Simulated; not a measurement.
# SrAs2Cu4, PBE: a self-consistent calculation at fixed positions

Program: an electronic-structure code (development build), plane waves with its own PAW datasets. The cell is strained, with displaced atoms. It was generated, and needn't be a real material.

## Input

Lengths are in Å, energies in eV and positions fractional. Keys for the starting density, mixing and convergence are left out.

```yaml
crystal:
  lattice:
    - [2.201318, 3.75143, -0.027713]
    - [-2.136931, 3.714255, -0.093801]
    - [0.101455, -2.619048, 7.974734]
  atoms:
    - { symbol: Sr, position: [0.006697, 0.99444, 0.018734] }
    - { symbol: As, position: [0.262514, 0.240692, 0.748799] }
    - { symbol: As, position: [0.774064, 0.748127, 0.282672] }
    - { symbol: Cu, position: [0.156192, 0.135616, 0.419044] }
    - { symbol: Cu, position: [0.842401, 0.832592, 0.556178] }
    - { symbol: Cu, position: [0.436796, 0.414723, 0.317748] }
    - { symbol: Cu, position: [0.547594, 0.592983, 0.690716] }
kpoints:
  mp_grid: { grid: [5, 5, 3], shift: [0.0, 0.0, 0.5] }
magnetization:
  spin_polarized: false
scf:
  occupations: { method: fermi_dirac, width: 0.1108 }
  lower_state_search: "off"
hamiltonian:
  pseudopotentials: { kind: paw }
  xc: pbe
basis:
  ecutwfc: 420
```

## Result

- Free energy: -39758.9963 eV per cell, -5679.8566 eV per atom (its zero depends on the PAW datasets)
- Energy extrapolated to zero smearing: -39758.9623 eV per cell
- Valence electrons: 116
- k-points at the start of the run: 38
- Spin: not polarised

Electrons near each atom are the smooth valence density's integral over a sphere (radii in Å: Sr 1.40, As 1.40, Cu 1.40). The spheres may overlap, only waves up to 11 Å⁻¹ are summed, and the values aren't ionic charges.

| Atom | Electrons |
|---|---|
| Sr 1 | 8.03 |
| As 2 | 14.10 |
| As 3 | 14.38 |
| Cu 4 | 18.55 |
| Cu 5 | 18.67 |
| Cu 6 | 18.60 |
| Cu 7 | 18.49 |

Long-wave Fourier components of the smooth valence density, as its integral over the cell times exp(-iG·r), in electrons:

| h k l | d, Å | Re | Im |
|---|---|---|---|
| 0 0 1 | 7.928 | -41.5 | -2.90 |
| 0 0 2 | 3.964 | -18.4 | 7.56 |
| 1 0 0 | 3.738 | -5.68 | -1.74 |
| 1 1 -1 | 3.705 | -1.10 | -0.31 |
| 0 1 0 | 3.651 | -2.34 | 2.68 |
| 0 1 -1 | 3.595 | 3.17 | -2.19 |
| 1 0 -1 | 3.591 | -0.39 | 2.76 |
| 1 1 0 | 3.527 | -8.60 | 1.02 |
| 1 1 -2 | 3.208 | 1.34 | 5.37 |
| 1 0 1 | 3.204 | 1.37 | -7.29 |
| 0 1 1 | 3.094 | -4.88 | -6.01 |
| 0 1 -2 | 2.994 | 7.21 | 2.65 |
| 1 0 -2 | 2.944 | 11.9 | 3.56 |
| 1 1 1 | 2.890 | 19.7 | -1.44 |

This state isn't known to be the ground state.
